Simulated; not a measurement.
# CaF2, PBEsol: a self-consistent calculation at fixed positions

Program: an electronic-structure code (development build), plane waves with its own PAW datasets. The cell is strained, with displaced atoms. It was generated, and needn't be a real material.

## Input

Lengths are in Å, energies in eV and positions fractional. Keys for the starting density, mixing and convergence are left out.

```yaml
crystal:
  lattice:
    - [0.011537, 2.75149, 2.753509]
    - [2.765727, 0.009409, 2.755637]
    - [2.745258, 2.733149, 0.029879]
  atoms:
    - { symbol: Ca, position: [0.948486, 0.016325, 0.996798] }
    - { symbol: F, position: [0.279042, 0.247576, 0.206927] }
    - { symbol: F, position: [0.732246, 0.734261, 0.789138] }
kpoints:
  mp_grid: { grid: [6, 6, 6], shift: [0.5, 0.0, 0.5] }
magnetization:
  spin_polarized: false
scf:
  occupations: { method: fermi_dirac }
  lower_state_search: "off"
hamiltonian:
  pseudopotentials: { kind: paw }
  xc: pbesol
basis:
  ecutwfc: 420
```

## Result

- Free energy: -3400.6662 eV per cell, -1133.5554 eV per atom (its zero depends on the PAW datasets)
- Energy extrapolated to zero smearing: -3400.6662 eV per cell
- Valence electrons: 24
- k-points at the start of the run: 108
- Spin: not polarised

Electrons near each atom are the smooth valence density's integral over a sphere (radii in Å: Ca 1.40, F 0.96). The spheres may overlap, only waves up to 11 Å⁻¹ are summed, and the values aren't ionic charges.

| Atom | Electrons |
|---|---|
| Ca 1 | 8.58 |
| F 2 | 6.73 |
| F 3 | 6.72 |

Long-wave Fourier components of the smooth valence density, as its integral over the cell times exp(-iG·r), in electrons:

| h k l | d, Å | Re | Im |
|---|---|---|---|
| 1 1 1 | 3.186 | 4.97 | 1.38 |
| 0 1 0 | 3.171 | 5.41 | -0.62 |
| 1 0 0 | 3.168 | 3.93 | 1.92 |
| 0 0 1 | 3.140 | 8.78 | 0.16 |
| 0 1 1 | 2.750 | -5.06 | -1.15 |
| 1 1 0 | 2.739 | -5.24 | 0.93 |
| 1 0 1 | 2.737 | -5.53 | 2.02 |
| 1 2 1 | 1.952 | 11.1 | 1.18 |
| 2 1 1 | 1.946 | 10.6 | 1.81 |
| 1 -1 0 | 1.943 | 10.8 | 0.69 |
| 1 1 2 | 1.937 | 10.6 | 1.22 |
| 1 0 -1 | 1.929 | 10.3 | 0.67 |
| 0 1 -1 | 1.927 | 10.7 | -0.09 |
| 1 2 2 | 1.662 | 4.28 | 0.57 |

This state isn't known to be the ground state.
